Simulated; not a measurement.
# Fe2Mg4S8, a composed functional: a self-consistent calculation at fixed positions

Program: an electronic-structure code (development build), plane waves with its own PAW datasets. The cell is a known structure type with other elements put in, at an estimated volume. It was generated, and needn't be a real material.

## Input

Lengths are in Å, energies in eV and positions fractional. Keys for the starting density, mixing and convergence are left out.

```yaml
crystal:
  lattice:
    - [0.0, 5.263783, 5.263783]
    - [5.263783, 0.0, 5.263783]
    - [5.263783, 5.263783, 0.0]
  atoms:
    - { symbol: Fe, position: [0.0, 0.0, 0.0] }
    - { symbol: Fe, position: [0.25, 0.25, 0.25] }
    - { symbol: Mg, position: [0.625, 0.625, 0.625] }
    - { symbol: Mg, position: [0.125, 0.625, 0.625] }
    - { symbol: Mg, position: [0.625, 0.625, 0.125] }
    - { symbol: Mg, position: [0.625, 0.125, 0.625] }
    - { symbol: S, position: [0.377, 0.377, 0.377] }
    - { symbol: S, position: [0.381, 0.873, 0.873] }
    - { symbol: S, position: [0.377, 0.377, 0.869] }
    - { symbol: S, position: [0.873, 0.381, 0.873] }
    - { symbol: S, position: [0.869, 0.377, 0.377] }
    - { symbol: S, position: [0.873, 0.873, 0.873] }
    - { symbol: S, position: [0.377, 0.869, 0.377] }
    - { symbol: S, position: [0.873, 0.873, 0.381] }
kpoints:
  mp_grid: { grid: [3, 3, 3], shift: [0.0, 0.0, 0.0] }
magnetization:
  spin_polarized: false
scf:
  occupations: { method: gaussian, width: 0.083 }
  lower_state_search: "off"
hamiltonian:
  pseudopotentials: { kind: paw }
  xc: { exchange: { b88: 0.22, rpw86: 0.78 }, correlation: pbe }
basis:
  ecutwfc: 420
```

## Result

- Free energy: -24052.1043 eV per cell, -1718.0075 eV per atom (its zero depends on the PAW datasets)
- Energy extrapolated to zero smearing: -24052.0557 eV per cell
- Valence electrons: 120
- k-points at the start of the run: 4
- Spin: not polarised

Electrons near each atom are the smooth valence density's integral over a sphere (radii in Å: Fe 1.40, Mg 1.40, S 1.32). The spheres may overlap, only waves up to 11 Å⁻¹ are summed, and the values aren't ionic charges.

| Atom | Electrons |
|---|---|
| Fe 1 | 15.48 |
| Fe 2 | 15.48 |
| Mg 3 | 8.97 |
| Mg 4 | 8.97 |
| Mg 5 | 8.97 |
| Mg 6 | 8.97 |
| S 7 | 5.29 |
| S 8 | 5.29 |
| S 9 | 5.29 |
| S 10 | 5.29 |
| S 11 | 5.29 |
| S 12 | 5.29 |
| S 13 | 5.29 |
| S 14 | 5.29 |

Long-wave Fourier components of the smooth valence density, as its integral over the cell times exp(-iG·r), in electrons:

| h k l | d, Å | Re | Im |
|---|---|---|---|
| 0 0 1 | 6.078 | 1.45 | -1.45 |
| 0 1 0 | 6.078 | 1.45 | -1.45 |
| 1 0 0 | 6.078 | 1.45 | -1.45 |
| 1 1 1 | 6.078 | 1.45 | 1.45 |
| 0 1 -1 | 3.722 | 24.9 | 0.00 |
| 1 0 -1 | 3.722 | 24.9 | 0.00 |
| 1 1 2 | 3.722 | 24.9 | 0.00 |
| 1 2 1 | 3.722 | 24.9 | 0.00 |
| 1 -1 0 | 3.722 | 24.9 | 0.00 |
| 2 1 1 | 3.722 | 24.9 | 0.00 |
| 0 1 2 | 3.174 | 21.8 | 21.8 |
| 0 2 1 | 3.174 | 21.8 | 21.8 |
| 1 0 2 | 3.174 | 21.8 | 21.8 |
| 1 1 -1 | 3.174 | 21.8 | -21.8 |

This state isn't known to be the ground state.
